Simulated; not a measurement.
# Ba2P2Cd2, a composed functional: a self-consistent calculation at fixed positions

Program: an electronic-structure code (development build), plane waves with its own PAW datasets. The cell is a known structure type with other elements put in, at an estimated volume. It was generated, and needn't be a real material.

## Input

Lengths are in Å, energies in eV and positions fractional. Keys for the starting density, mixing and convergence are left out.

```yaml
crystal:
  lattice:
    - [2.276943, 3.943781, 0.0]
    - [-2.276943, 3.943781, 0.0]
    - [0.0, 0.0, 8.941661]
  atoms:
    - { symbol: Ba, position: [0.0, 0.0, 0.0] }
    - { symbol: Ba, position: [0.0, 0.0, 0.5] }
    - { symbol: P, position: [0.3333, 0.3334, 0.25] }
    - { symbol: P, position: [0.6666, 0.6667, 0.75] }
    - { symbol: Cd, position: [0.3333, 0.3334, 0.75] }
    - { symbol: Cd, position: [0.6666, 0.6667, 0.25] }
kpoints:
  mp_grid: { grid: [3, 3, 1], shift: [0, 0, 0] }
magnetization:
  spin_polarized: false
scf:
  occupations: { method: fermi_dirac, width: 0.1048 }
hamiltonian:
  pseudopotentials: { kind: paw }
  xc:
    exchange: pbe
    correlation: pbe
    exx: { coeff: 0.156, omega: 0.244 }
basis:
  ecutwfc: 420
```

## Result

The hybrid ran on the mesh above. Its free energy and density were then corrected to a 5×5×2 mesh, by adding the change that a PBE run showed between the two meshes.

- Free energy: -29934.0210 eV per cell, -4989.0035 eV per atom (its zero depends on the PAW datasets)
- Valence electrons: 70
- k-points at the start of the run: 4
- Spin: not polarised

Electrons near each atom are the smooth valence density's integral over a sphere (radii in Å: Ba 1.40, P 1.39, Cd 1.40). The spheres may overlap, only waves up to 11 Å⁻¹ are summed, and the values aren't ionic charges.

| Atom | Electrons |
|---|---|
| Ba 1 | 7.40 |
| Ba 2 | 7.40 |
| P 3 | 4.42 |
| P 4 | 4.42 |
| Cd 5 | 18.86 |
| Cd 6 | 18.86 |

Long-wave Fourier components of the smooth valence density, as its integral over the cell times exp(-iG·r), in electrons:

| h k l | d, Å | Re | Im |
|---|---|---|---|
| 0 0 2 | 4.471 | -27.7 | 0.00 |
| 1 1 0 | 3.944 | -8.28 | 0.00 |
| 0 1 0 | 3.944 | -8.29 | 0.01 |
| 1 0 0 | 3.944 | -8.29 | -0.01 |
| 1 1 1 | 3.608 | -21.5 | 0.00 |
| 1 1 -1 | 3.608 | 21.5 | 0.00 |
| 0 1 1 | 3.608 | 21.5 | -0.01 |
| 0 1 -1 | 3.608 | -21.5 | 0.01 |
| 1 0 1 | 3.608 | 21.5 | 0.01 |
| 1 0 -1 | 3.608 | -21.5 | -0.01 |
| 1 1 2 | 2.958 | 21.6 | 0.00 |
| 1 1 -2 | 2.958 | 21.6 | 0.00 |
| 0 1 2 | 2.958 | 21.7 | 0.00 |
| 0 1 -2 | 2.958 | 21.7 | 0.00 |

This state isn't known to be the ground state.
